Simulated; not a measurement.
# S4MnAsCl, PBE with spin-orbit coupling: a self-consistent calculation at fixed positions

Program: an electronic-structure code (development build), plane waves with its own PAW datasets. The cell is a crystal's, with a point defect. It was generated, and needn't be a real material.

## Input

Lengths are in Å, energies in eV and positions fractional. Keys for the starting density, mixing and convergence are left out.

```yaml
crystal:
  lattice:
    - [0.05939, 5.967073, 0.061563]
    - [6.177689, 0.05939, -0.189547]
    - [3.271209, 2.963646, -4.873902]
  atoms:
    - { symbol: S, position: [0.38845, 0.445885, 0.701667] }
    - { symbol: S, position: [0.548573, 0.090165, 0.288416] }
    - { symbol: S, position: [0.872576, 0.801852, 0.748989] }
    - { symbol: S, position: [0.191312, 0.652564, 0.235234] }
    - { symbol: Mn, position: [0.982871, 0.006969, 0.015304], spin: 4.5, spin_axis: [0.49747, 0.4507, -0.74121] }
    - { symbol: As, position: [0.232758, 0.76979, 0.490566] }
    - { symbol: Cl, position: [0.918448, 0.43937, 0.132393] }
kpoints:
  mp_grid: { grid: [4, 4, 4], shift: [0.5, 0.0, 0.0] }
magnetization:
  noncollinear: true
  spin_orbit: true
scf:
  occupations: { method: fermi_dirac, width: 0.0601 }
hamiltonian:
  pseudopotentials: { kind: paw_fr }
  xc: pbe
total_charge: -2
basis:
  ecutwfc: 420
```

## Result

- Free energy: -13431.4969 eV per cell, -1918.7853 eV per atom (its zero depends on the PAW datasets)
- Energy extrapolated to zero smearing: -13431.4913 eV per cell
- Valence electrons: 63
- k-points at the start of the run: 64
- Spin: spinor wavefunctions
- Total spin moment of the cell: about (4.7, 1.2, -0.9) μB

Electrons near each atom are the smooth valence density's integral over a sphere (radii in Å: S 1.32, Mn 1.40, As 1.40, Cl 1.28). The spheres may overlap, only waves up to 11 Å⁻¹ are summed, and the values aren't ionic charges. The spin moments are the program's own, under a smooth weight round each atom that overlaps its neighbours', so an atom can show some of a neighbour's spin and they needn't add up to the total.

| Atom | Electrons | Spin moment (x, y, z), μB |
|---|---|---|
| S 1 | 5.39 | 0.04, 0.01, -0.01 |
| S 2 | 5.54 | 0.04, 0.01, -0.01 |
| S 3 | 5.45 | 0.06, 0.01, -0.01 |
| S 4 | 5.38 | 0.06, 0.01, -0.01 |
| Mn 5 | 13.82 | 3.83, 0.98, -0.70 |
| As 6 | 14.81 | 0.01, 0.00, 0.00 |
| Cl 7 | 6.36 | 0.08, 0.02, -0.01 |

Long-wave Fourier components of the smooth valence density, as its integral over the cell times exp(-iG·r), in electrons:

| h k l | d, Å | Re | Im |
|---|---|---|---|
| 0 1 1 | 5.344 | 5.39 | -14.6 |
| 1 0 0 | 5.117 | 15.9 | -11.1 |
| 0 1 0 | 5.048 | 7.52 | 13.9 |
| 1 0 1 | 5.019 | 14.7 | 13.2 |
| 0 0 1 | 4.802 | 1.66 | -6.08 |
| 1 1 1 | 4.332 | -5.24 | -2.36 |
| 1 -1 0 | 4.244 | -4.82 | -1.93 |
| 1 -1 -1 | 3.277 | 17.9 | -10.2 |
| 1 1 2 | 3.263 | 19.5 | -8.90 |
| 1 1 0 | 3.172 | 18.4 | 7.18 |
| 1 -1 1 | 3.092 | 17.1 | 16.1 |
| 0 2 1 | 3.084 | 14.6 | -4.54 |
| 2 0 1 | 2.983 | 14.1 | 4.06 |
| 0 1 2 | 2.917 | 10.2 | 10.5 |

This state isn't known to be the ground state.
